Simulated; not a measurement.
# CrF6, a composed functional: a self-consistent calculation at fixed positions

Program: an electronic-structure code (development build), plane waves with its own PAW datasets. The cell is a crystal's, with a point defect. It was generated, and needn't be a real material.

## Input

Lengths are in Å, energies in eV and positions fractional. Keys for the starting density, mixing and convergence are left out.

```yaml
crystal:
  lattice:
    - [2.522377, 4.257826, 0.017772]
    - [-2.567867, 4.28409, -0.029188]
    - [0.057678, -2.853269, 4.396697]
  atoms:
    - { symbol: Cr, position: [0.5034, 0.504243, 0.501329] }
    - { symbol: F, position: [0.236641, 0.619114, 0.750468] }
    - { symbol: F, position: [0.894223, 0.238544, 0.767799] }
    - { symbol: F, position: [0.609916, 0.903312, 0.760802] }
    - { symbol: F, position: [0.763089, 0.388117, 0.251838] }
    - { symbol: F, position: [0.094253, 0.759906, 0.231448] }
    - { symbol: F, position: [0.381861, 0.098353, 0.234418] }
kpoints:
  mp_grid: { grid: [4, 4, 4], shift: [0.0, 0.5, 0.5] }
magnetization:
  spin_polarized: false
scf:
  occupations: { method: fermi_dirac }
  lower_state_search: "off"
hamiltonian:
  pseudopotentials: { kind: paw }
  xc:
    exchange: { pbe: { weight: 1.0, kappa: 0.597, mu: 0.1217 } }
    correlation: pbesol
basis:
  ecutwfc: 420
```

## Result

- Free energy: -8138.9167 eV per cell, -1162.7024 eV per atom (its zero depends on the PAW datasets)
- Energy extrapolated to zero smearing: -8138.8979 eV per cell
- Valence electrons: 56
- k-points at the start of the run: 32
- Spin: not polarised

Electrons near each atom are the smooth valence density's integral over a sphere (radii in Å: Cr 1.40, F 0.96). The spheres may overlap, only waves up to 11 Å⁻¹ are summed, and the values aren't ionic charges.

| Atom | Electrons |
|---|---|
| Cr 1 | 13.32 |
| F 2 | 6.48 |
| F 3 | 6.45 |
| F 4 | 6.48 |
| F 5 | 6.48 |
| F 6 | 6.45 |
| F 7 | 6.47 |

Long-wave Fourier components of the smooth valence density, as its integral over the cell times exp(-iG·r), in electrons:

| h k l | d, Å | Re | Im |
|---|---|---|---|
| 0 0 1 | 4.392 | -8.50 | 0.10 |
| 1 0 0 | 4.151 | -8.93 | 0.33 |
| 0 1 0 | 4.145 | -8.93 | 0.44 |
| 1 1 -1 | 4.066 | -8.97 | -0.06 |
| 0 1 -1 | 3.685 | 13.8 | -0.47 |
| 1 0 -1 | 3.607 | 13.1 | 0.11 |
| 1 1 0 | 3.580 | 12.7 | -0.56 |
| 1 0 1 | 2.646 | 6.15 | -0.79 |
| 0 1 1 | 2.613 | 6.51 | -0.08 |
| 1 1 -2 | 2.612 | 4.16 | -0.59 |
| 1 -1 0 | 2.545 | -6.37 | -0.36 |
| 1 2 -1 | 2.496 | -6.59 | -0.78 |
| 2 1 -1 | 2.474 | -4.80 | -0.70 |
| 0 1 -2 | 2.278 | -9.63 | 0.24 |

This state isn't known to be the ground state.
